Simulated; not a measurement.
# SrFeO2, HSE06: a self-consistent calculation at fixed positions

Program: an electronic-structure code (development build), plane waves with its own PAW datasets. The cell is strained, with displaced atoms. It was generated, and needn't be a real material.

## Input

Lengths are in Å, energies in eV and positions fractional. Keys for the starting density, mixing and convergence are left out.

```yaml
crystal:
  lattice:
    - [3.938383, 0.051896, 0.078042]
    - [0.051896, 3.898079, 0.108902]
    - [0.067947, 0.094815, 3.487734]
  atoms:
    - { symbol: Sr, position: [0.543696, 0.481266, 0.543043] }
    - { symbol: Fe, position: [0.97803, 0.980748, 0.016709], spin: 4.0 }
    - { symbol: O, position: [0.4655, 0.016812, 0.057717] }
    - { symbol: O, position: [0.008358, 0.481302, 0.001346] }
kpoints:
  mp_grid: { grid: [5, 5, 5], shift: [0, 0, 0] }
magnetization:
  spin_polarized: true
scf:
  occupations: { method: fermi_dirac, width: 0.064 }
hamiltonian:
  pseudopotentials: { kind: paw }
  xc: hse06
basis:
  ecutwfc: 420
```

## Result

- Free energy: -9163.4975 eV per cell, -2290.8744 eV per atom (its zero depends on the PAW datasets)
- Energy extrapolated to zero smearing: -9163.4975 eV per cell
- Valence electrons: 38
- k-points at the start of the run: 63
- Spin: collinear
- Total spin moment of the cell: about 4.0 μB

Electrons near each atom are the smooth valence density's integral over a sphere (radii in Å: Sr 1.40, Fe 1.40, O 0.95). The spheres may overlap, only waves up to 11 Å⁻¹ are summed, and the values aren't ionic charges. The spin moments are the program's own, from other spheres that don't overlap.

| Atom | Electrons | Spin moment, μB |
|---|---|---|
| Sr 1 | 8.16 | -0.01 |
| Fe 2 | 15.88 | 3.39 |
| O 3 | 5.76 | 0.16 |
| O 4 | 5.77 | 0.15 |

Long-wave Fourier components of the smooth valence density, as its integral over the cell times exp(-iG·r), in electrons:

| h k l | d, Å | Re | Im |
|---|---|---|---|
| 1 0 0 | 3.935 | 6.85 | 2.02 |
| 0 1 0 | 3.893 | 6.59 | -0.33 |
| 0 0 1 | 3.482 | 16.4 | -1.62 |
| 1 1 0 | 2.803 | 6.06 | 1.35 |
| 1 -1 0 | 2.734 | 6.28 | -2.05 |
| 0 1 1 | 2.668 | 14.0 | -2.80 |
| 1 0 1 | 2.659 | 13.9 | -1.33 |
| 1 0 -1 | 2.560 | 14.3 | 0.05 |
| 0 1 -1 | 2.528 | 13.2 | 4.18 |
| 1 1 1 | 2.257 | -0.52 | 3.39 |
| 1 -1 -1 | 2.162 | 0.24 | -0.15 |
| 1 -1 1 | 2.138 | 0.15 | 1.60 |
| 1 1 -1 | 2.116 | -0.57 | 1.13 |
| 2 0 0 | 1.968 | 15.6 | 2.09 |

This state isn't known to be the ground state. A hybrid can settle in a wrong state on a partly filled d or f shell, so these values are doubtful.
